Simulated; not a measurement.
# PdCoO2, r2SCAN: a self-consistent calculation at fixed positions

Program: an electronic-structure code (development build), plane waves with its own PAW datasets. The cell is strained, with displaced atoms. It was generated, and needn't be a real material.

## Input

Lengths are in Å, energies in eV and positions fractional. Keys for the starting density, mixing and convergence are left out.

```yaml
crystal:
  lattice:
    - [1.454804, 2.51656, -0.000974]
    - [-1.470009, 2.525339, 0.007629]
    - [-0.012956, -1.672584, 6.130315]
  atoms:
    - { symbol: Pd, position: [0.064483, 0.935446, 0.982866] }
    - { symbol: Co, position: [0.512184, 0.465733, 0.515306] }
    - { symbol: O, position: [0.147609, 0.11248, 0.313856] }
    - { symbol: O, position: [0.951731, 0.879519, 0.663244] }
kpoints:
  mp_grid: { grid: [7, 7, 3], shift: [0.5, 0.5, 0.5] }
magnetization:
  spin_polarized: false
scf:
  occupations: { method: cold, width: 0.0116 }
  lower_state_search: "off"
hamiltonian:
  pseudopotentials: { kind: paw }
  xc: r2scan
basis:
  ecutwfc: 500
```

## Result

- Free energy: -13252.2893 eV per cell, -3313.0723 eV per atom (its zero depends on the PAW datasets)
- Energy extrapolated to zero smearing: -13252.2892 eV per cell
- Valence electrons: 47
- k-points at the start of the run: 74
- Spin: not polarised

Electrons near each atom are the smooth valence density's integral over a sphere (radii in Å: Pd 1.40, Co 1.39, O 0.95). The spheres may overlap, only waves up to 11 Å⁻¹ are summed, and the values aren't ionic charges.

| Atom | Electrons |
|---|---|
| Pd 1 | 17.35 |
| Co 2 | 17.37 |
| O 3 | 5.63 |
| O 4 | 5.79 |

Long-wave Fourier components of the smooth valence density, as its integral over the cell times exp(-iG·r), in electrons:

| h k l | d, Å | Re | Im |
|---|---|---|---|
| 0 0 1 | 6.132 | -4.61 | 2.80 |
| 0 0 2 | 3.066 | 18.7 | -0.58 |
| 0 1 0 | 2.515 | 3.72 | 1.62 |
| 1 0 0 | 2.499 | 3.71 | -4.90 |
| 1 1 -1 | 2.497 | 4.28 | -5.75 |
| 0 1 -1 | 2.441 | 21.6 | 6.07 |
| 1 0 -1 | 2.436 | 20.3 | -4.87 |
| 1 1 0 | 2.433 | 22.0 | 1.07 |
| 0 1 1 | 2.227 | 11.5 | 4.86 |
| 1 0 1 | 2.209 | 12.5 | -2.81 |
| 1 1 -2 | 2.208 | 12.4 | 4.18 |
| 1 0 -2 | 2.085 | -8.76 | -3.14 |
| 1 1 1 | 2.082 | -8.03 | 1.74 |
| 0 1 -2 | 2.082 | -7.43 | -1.72 |

This state isn't known to be the ground state.
